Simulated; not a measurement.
# Nb2Al4, PBEsol +U: a self-consistent calculation at fixed positions

Program: an electronic-structure code (development build), plane waves with its own PAW datasets. The cell is a known structure type with other elements put in, at an estimated volume. It was generated, and needn't be a real material.

## Input

Lengths are in Å, energies in eV and positions fractional. Keys for the starting density, mixing and convergence are left out.

```yaml
crystal:
  lattice:
    - [2.674852, 5.349704, 2.674852]
    - [2.674852, 0.0, 2.674852]
    - [-2.674852, 0.0, 2.674852]
  atoms:
    - { symbol: Nb, position: [0.0, 0.0, 0.0], spin: 1.0 }
    - { symbol: Nb, position: [0.5, 0.0, 0.5], spin: 1.0 }
    - { symbol: Al, position: [0.25, 0.25, 0.0], spin: 0.0 }
    - { symbol: Al, position: [0.75, 0.25, 0.5], spin: 0.0 }
    - { symbol: Al, position: [0.25, 0.75, 0.5], spin: 0.0 }
    - { symbol: Al, position: [0.75, 0.75, 0.0], spin: 0.0 }
kpoints:
  mp_grid: { grid: [4, 6, 5], shift: [0.5, 0.5, 0.5] }
magnetization:
  spin_polarized: true
  magnetic_field: 332.47
scf:
  occupations: { method: cold, width: 0.0133 }
hamiltonian:
  pseudopotentials: { kind: paw }
  xc: pbesol
  hubbard:
    projectors: all-electron-ortho-atomic
    sites: [{ species: Nb, l: d, u_eff: 3.09 }]
basis:
  ecutwfc: 420
```

## Result

- Free energy: -11070.4748 eV per cell, -1845.0791 eV per atom (its zero depends on the PAW datasets)
- Energy extrapolated to zero smearing: -11070.4749 eV per cell
- Valence electrons: 38
- k-points at the start of the run: 60 (the crystal's symmetry wasn't imposed)
- Spin: collinear
- Total spin moment of the cell: about 1.8 μB

Electrons near each atom are the smooth valence density's integral over a sphere (radii in Å: Nb 1.40, Al 1.40). The spheres may overlap, only waves up to 11 Å⁻¹ are summed, and the values aren't ionic charges. The spin moments are the program's own, from other spheres that don't overlap.

| Atom | Electrons | Spin moment, μB |
|---|---|---|
| Nb 1 | 12.68 | 0.55 |
| Nb 2 | 12.68 | 0.55 |
| Al 3 | 3.41 | 0.02 |
| Al 4 | 3.41 | 0.02 |
| Al 5 | 3.41 | 0.02 |
| Al 6 | 3.41 | 0.02 |

Long-wave Fourier components of the smooth valence density, as its integral over the cell times exp(-iG·r), in electrons:

| h k l | d, Å | Re | Im |
|---|---|---|---|
| 1 0 -1 | 3.089 | 14.3 | 0.00 |
| 0 1 0 | 3.089 | 14.3 | 0.00 |
| 1 0 1 | 3.089 | 14.3 | 0.00 |
| 2 1 0 | 3.089 | 14.3 | 0.00 |
| 1 1 1 | 2.675 | 10.9 | 0.00 |
| 1 1 -1 | 2.675 | 10.8 | 0.00 |
| 2 0 0 | 2.675 | 10.9 | 0.00 |
| 0 0 2 | 1.891 | 6.00 | 0.00 |
| 3 1 1 | 1.891 | 6.03 | 0.00 |
| 3 1 -1 | 1.891 | 6.02 | 0.00 |
| 1 -1 -1 | 1.891 | 6.01 | 0.00 |
| 1 -1 1 | 1.891 | 6.02 | 0.00 |
| 2 2 0 | 1.891 | 6.04 | 0.00 |
| 0 1 2 | 1.613 | 4.34 | 0.00 |

This state isn't known to be the ground state.
